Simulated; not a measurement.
# Cu2Sc2O4, r2SCAN +U: a self-consistent calculation at fixed positions

Program: an electronic-structure code (development build), plane waves with its own PAW datasets. The cell matches entry 4000166 of the Crystallography Open Database, at 1.009 times its volume per atom.

## Input

Lengths are in Å, energies in eV and positions fractional. Keys for the starting density, mixing and convergence are left out.

```yaml
crystal:
  lattice:
    - [3.24490146, 0.0, 0.0]
    - [-1.62245073, 2.81016871, 0.0]
    - [0.0, 0.0, 11.45548395]
  atoms:
    - { symbol: Cu, position: [0.3333, 0.6667, 0.25] }
    - { symbol: Cu, position: [0.6666, 0.3333, 0.75] }
    - { symbol: Sc, position: [0.0, 0.0, 0.0] }
    - { symbol: Sc, position: [0.0, 0.0, 0.5] }
    - { symbol: O, position: [0.3333, 0.6667, 0.08984] }
    - { symbol: O, position: [0.6666, 0.3333, 0.58984] }
    - { symbol: O, position: [0.3333, 0.6667, 0.41016] }
    - { symbol: O, position: [0.6667, 0.3334, 0.91016] }
kpoints:
  mp_grid: { grid: [6, 6, 2], shift: [0.0, 0.0, 0.5] }
magnetization:
  spin_polarized: false
scf:
  occupations: { method: gaussian, width: 0.2768 }
hamiltonian:
  pseudopotentials: { kind: paw }
  xc: r2scan
  hubbard:
    projectors: all-electron-ortho-atomic
    sites: [{ species: Cu, l: d, u: 7.68, j: 0.68 }]
basis:
  ecutwfc: 500
```

## Result

- Free energy: -19826.5761 eV per cell, -2478.3220 eV per atom (its zero depends on the PAW datasets)
- Energy extrapolated to zero smearing: -19826.5761 eV per cell
- Valence electrons: 84
- k-points at the start of the run: 36
- Spin: not polarised

Electrons near each atom are the smooth valence density's integral over a sphere (radii in Å: Cu 1.40, Sc 1.40, O 0.95). The spheres may overlap, only waves up to 11 Å⁻¹ are summed, and the values aren't ionic charges.

| Atom | Electrons |
|---|---|
| Cu 1 | 19.02 |
| Cu 2 | 19.02 |
| Sc 3 | 9.83 |
| Sc 4 | 9.83 |
| O 5 | 5.79 |
| O 6 | 5.79 |
| O 7 | 5.79 |
| O 8 | 5.79 |

Eigenvalues of the Hubbard occupation matrices (for one spin):

- Cu 1 3d: 0.90 1.00 1.00 1.00 1.00
- Cu 2 3d: 0.90 1.00 1.00 1.00 1.00

Long-wave Fourier components of the smooth valence density, as its integral over the cell times exp(-iG·r), in electrons:

| h k l | d, Å | Re | Im |
|---|---|---|---|
| 0 0 2 | 5.728 | -7.26 | 0.00 |
| 0 0 4 | 2.864 | 29.7 | 0.00 |
| 0 1 0 | 2.810 | -11.1 | 0.00 |
| 1 0 0 | 2.810 | -11.1 | -0.01 |
| 1 -1 0 | 2.810 | -11.1 | -0.01 |
| 0 1 1 | 2.729 | 32.0 | 0.00 |
| 0 1 -1 | 2.729 | -32.0 | 0.00 |
| 1 0 1 | 2.729 | -32.0 | -0.01 |
| 1 0 -1 | 2.729 | 32.0 | 0.01 |
| 1 -1 1 | 2.729 | 32.0 | 0.01 |
| 1 -1 -1 | 2.729 | -32.0 | -0.01 |
| 0 1 2 | 2.523 | 20.7 | 0.00 |
| 0 1 -2 | 2.523 | 20.7 | 0.00 |
| 1 0 2 | 2.523 | 20.7 | 0.01 |

This state isn't known to be the ground state.
